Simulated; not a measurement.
# Sc6Ni2C8, a composed functional: a self-consistent calculation at fixed positions

Program: an electronic-structure code (development build), plane waves with its own PAW datasets. The cell is a known structure type with other elements put in, then strained and with its atoms displaced. It was generated, and needn't be a real material.

## Input

Lengths are in Å, energies in eV and positions fractional. Keys for the starting density, mixing and convergence are left out.

```yaml
crystal:
  lattice:
    - [0.120752, 4.504635, 0.003596]
    - [6.292604, -2.079846, -0.000494]
    - [1.698266, 0.041009, -6.247597]
  atoms:
    - { symbol: Sc, position: [0.493942, 0.000275, 0.003021] }
    - { symbol: Sc, position: [0.496284, 0.006803, 0.506932] }
    - { symbol: Sc, position: [0.196066, 0.386297, 0.911399] }
    - { symbol: Sc, position: [0.824611, 0.626837, 0.100297] }
    - { symbol: Sc, position: [0.176894, 0.386899, 0.404694] }
    - { symbol: Sc, position: [0.823221, 0.622571, 0.584844] }
    - { symbol: Ni, position: [0.001459, 0.998489, 0.73719] }
    - { symbol: Ni, position: [0.993724, 0.99961, 0.262976] }
    - { symbol: C, position: [0.799765, 0.266201, 0.692878] }
    - { symbol: C, position: [0.524801, 0.744366, 0.320783] }
    - { symbol: C, position: [0.226248, 0.731516, 0.326869] }
    - { symbol: C, position: [0.473783, 0.265099, 0.688977] }
    - { symbol: C, position: [0.547686, 0.745395, 0.814374] }
    - { symbol: C, position: [0.779453, 0.259677, 0.188402] }
    - { symbol: C, position: [0.477195, 0.271945, 0.182445] }
    - { symbol: C, position: [0.200095, 0.739575, 0.80907] }
kpoints:
  mp_grid: { grid: [4, 3, 3], shift: [0.5, 0.5, 0.0] }
magnetization:
  spin_polarized: false
scf:
  occupations: { method: fermi_dirac }
  lower_state_search: "off"
hamiltonian:
  pseudopotentials: { kind: paw }
  xc: { exchange: rpw86, correlation: pbe }
basis:
  ecutwfc: 420
```

## Result

- Free energy: -26709.5676 eV per cell, -1669.3480 eV per atom (its zero depends on the PAW datasets)
- Energy extrapolated to zero smearing: -26709.4304 eV per cell
- Valence electrons: 134
- k-points at the start of the run: 18
- Spin: not polarised

Electrons near each atom are the smooth valence density's integral over a sphere (radii in Å: Sc 1.40, Ni 1.38, C 1.06). The spheres may overlap, only waves up to 11 Å⁻¹ are summed, and the values aren't ionic charges.

| Atom | Electrons |
|---|---|
| Sc 1 | 9.90 |
| Sc 2 | 9.99 |
| Sc 3 | 9.92 |
| Sc 4 | 9.91 |
| Sc 5 | 9.99 |
| Sc 6 | 10.00 |
| Ni 7 | 17.89 |
| Ni 8 | 17.80 |
| C 9 | 4.10 |
| C 10 | 4.36 |
| C 11 | 4.39 |
| C 12 | 4.09 |
| C 13 | 3.97 |
| C 14 | 4.22 |
| C 15 | 4.21 |
| C 16 | 4.00 |

Long-wave Fourier components of the smooth valence density, as its integral over the cell times exp(-iG·r), in electrons:

| h k l | d, Å | Re | Im |
|---|---|---|---|
| 0 0 1 | 6.248 | -3.26 | -0.49 |
| 0 1 0 | 6.125 | 22.4 | 0.80 |
| 0 1 1 | 5.091 | -2.04 | 0.35 |
| 1 0 0 | 4.297 | 19.3 | -0.02 |
| 1 -1 0 | 4.154 | 16.1 | -0.39 |
| 0 1 -1 | 3.893 | -2.20 | -1.46 |
| 1 0 1 | 3.700 | -2.18 | -0.64 |
| 1 -1 -1 | 3.613 | -2.37 | -0.23 |
| 1 0 -1 | 3.400 | -3.96 | -0.11 |
| 1 -1 1 | 3.324 | -0.09 | 0.18 |
| 0 1 2 | 3.135 | -18.8 | -0.91 |
| 0 0 2 | 3.124 | -17.2 | -0.30 |
| 1 1 0 | 3.106 | -1.51 | 2.22 |
| 0 2 1 | 3.088 | -3.06 | 1.24 |

This state isn't known to be the ground state.
